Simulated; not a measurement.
# Pd4As2La4, r2SCAN: a self-consistent calculation at fixed positions

Program: an electronic-structure code (development build), plane waves with its own PAW datasets. The cell is a known structure type with other elements put in, then strained and with its atoms displaced. It was generated, and needn't be a real material.

## Input

Lengths are in Å, energies in eV and positions fractional. Keys for the starting density, mixing and convergence are left out.

```yaml
crystal:
  lattice:
    - [7.695537, 0.021353, -0.083743]
    - [0.021353, 7.687974, 0.001022]
    - [-0.041431, 0.000506, 3.773408]
  atoms:
    - { symbol: Pd, position: [0.384062, 0.889799, 0.024919] }
    - { symbol: Pd, position: [0.116151, 0.383711, 0.018214] }
    - { symbol: Pd, position: [0.635445, 0.119576, 0.003611] }
    - { symbol: Pd, position: [0.890622, 0.614661, 0.008619] }
    - { symbol: As, position: [0.001163, 0.007654, 0.982934] }
    - { symbol: As, position: [0.492417, 0.509485, 0.981715] }
    - { symbol: La, position: [0.178344, 0.663373, 0.526765] }
    - { symbol: La, position: [0.330883, 0.177212, 0.502653] }
    - { symbol: La, position: [0.826913, 0.316656, 0.473807] }
    - { symbol: La, position: [0.68031, 0.824912, 0.536664] }
kpoints:
  mp_grid: { grid: [3, 3, 5], shift: [0.5, 0.0, 0.5] }
magnetization:
  spin_polarized: false
scf:
  occupations: { method: methfessel_paxton, width: 0.2973 }
  lower_state_search: "off"
hamiltonian:
  pseudopotentials: { kind: paw }
  xc: r2scan
basis:
  ecutwfc: 500
```

## Result

- Free energy: -62739.9316 eV per cell, -6273.9932 eV per atom (its zero depends on the PAW datasets)
- Energy extrapolated to zero smearing: -62739.9254 eV per cell
- Valence electrons: 146
- k-points at the start of the run: 23
- Spin: not polarised

Electrons near each atom are the smooth valence density's integral over a sphere (radii in Å: Pd 1.40, As 1.40, La 1.40). The spheres may overlap, only waves up to 11 Å⁻¹ are summed, and the values aren't ionic charges.

| Atom | Electrons |
|---|---|
| Pd 1 | 17.49 |
| Pd 2 | 17.59 |
| Pd 3 | 17.54 |
| Pd 4 | 17.56 |
| As 5 | 13.98 |
| As 6 | 13.98 |
| La 7 | 8.31 |
| La 8 | 8.29 |
| La 9 | 8.33 |
| La 10 | 8.29 |

Long-wave Fourier components of the smooth valence density, as its integral over the cell times exp(-iG·r), in electrons:

| h k l | d, Å | Re | Im |
|---|---|---|---|
| 1 0 0 | 7.694 | 1.81 | 0.29 |
| 0 1 0 | 7.688 | -0.19 | -1.30 |
| 1 1 0 | 5.454 | -13.4 | 0.86 |
| 1 -1 0 | 5.423 | -15.6 | 4.03 |
| 2 0 0 | 3.847 | 14.0 | 1.51 |
| 0 2 0 | 3.844 | 16.8 | -3.42 |
| 0 0 1 | 3.773 | 55.2 | -0.79 |
| 2 1 0 | 3.448 | -22.5 | 2.21 |
| 1 2 0 | 3.446 | 20.6 | -3.35 |
| 2 -1 0 | 3.433 | 16.8 | -2.54 |
| 1 -2 0 | 3.431 | -20.3 | -1.26 |
| 1 0 -1 | 3.417 | 2.63 | 0.84 |
| 0 1 1 | 3.387 | -1.67 | 0.05 |
| 0 1 -1 | 3.386 | 1.97 | -0.38 |

This state isn't known to be the ground state.
